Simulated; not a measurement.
# Hf2Ge4, PBE: a self-consistent calculation at fixed positions

Program: an electronic-structure code (development build), plane waves with its own PAW datasets. The cell is strained, with displaced atoms. It was generated, and needn't be a real material.

## Input

Lengths are in Å, energies in eV and positions fractional. Keys for the starting density, mixing and convergence are left out.

```yaml
crystal:
  lattice:
    - [3.844919, 0.036243, 0.014135]
    - [1.851197, -7.378774, 0.050823]
    - [-0.014003, 0.022046, -3.881334]
  atoms:
    - { symbol: Hf, position: [0.109458, 0.826785, 0.789361] }
    - { symbol: Hf, position: [0.923581, 0.215242, 0.246338] }
    - { symbol: Ge, position: [0.670376, 0.504549, 0.770338] }
    - { symbol: Ge, position: [0.256869, 0.521386, 0.284558] }
    - { symbol: Ge, position: [0.451054, 0.121447, 0.767308] }
    - { symbol: Ge, position: [0.544908, 0.887603, 0.233729] }
kpoints:
  mp_grid: { grid: [5, 3, 5], shift: [0.5, 0.0, 0.0] }
magnetization:
  spin_polarized: false
scf:
  occupations: { method: gaussian, width: 0.0185 }
  lower_state_search: "off"
hamiltonian:
  pseudopotentials: { kind: paw }
  xc: pbe
basis:
  ecutwfc: 420
```

## Result

- Free energy: -48624.6158 eV per cell, -8104.1026 eV per atom (its zero depends on the PAW datasets)
- Energy extrapolated to zero smearing: -48624.6156 eV per cell
- Valence electrons: 108
- k-points at the start of the run: 38
- Spin: not polarised

Electrons near each atom are the smooth valence density's integral over a sphere (radii in Å: Hf 1.40, Ge 1.40). The spheres may overlap, only waves up to 11 Å⁻¹ are summed, and the values aren't ionic charges.

| Atom | Electrons |
|---|---|
| Hf 1 | 24.06 |
| Hf 2 | 23.95 |
| Ge 3 | 13.05 |
| Ge 4 | 13.03 |
| Ge 5 | 13.22 |
| Ge 6 | 13.25 |

Long-wave Fourier components of the smooth valence density, as its integral over the cell times exp(-iG·r), in electrons:

| h k l | d, Å | Re | Im |
|---|---|---|---|
| 0 1 0 | 7.396 | 9.75 | -0.61 |
| 0 0 1 | 3.881 | 6.78 | -0.43 |
| 1 0 0 | 3.738 | 6.33 | -5.03 |
| 1 1 0 | 3.704 | 17.9 | -6.07 |
| 0 2 0 | 3.698 | -5.65 | 4.24 |
| 0 1 -1 | 3.453 | 24.5 | -0.46 |
| 0 1 1 | 3.420 | -14.8 | 7.08 |
| 1 -1 0 | 3.060 | -14.2 | 0.65 |
| 1 2 0 | 3.004 | -23.7 | 3.44 |
| 1 0 -1 | 2.698 | -4.73 | 6.68 |
| 1 1 -1 | 2.693 | 11.6 | -8.35 |
| 0 2 -1 | 2.693 | 0.36 | -1.60 |
| 1 0 1 | 2.687 | 6.87 | -5.49 |
| 1 1 1 | 2.666 | -6.87 | 4.96 |

This state isn't known to be the ground state.
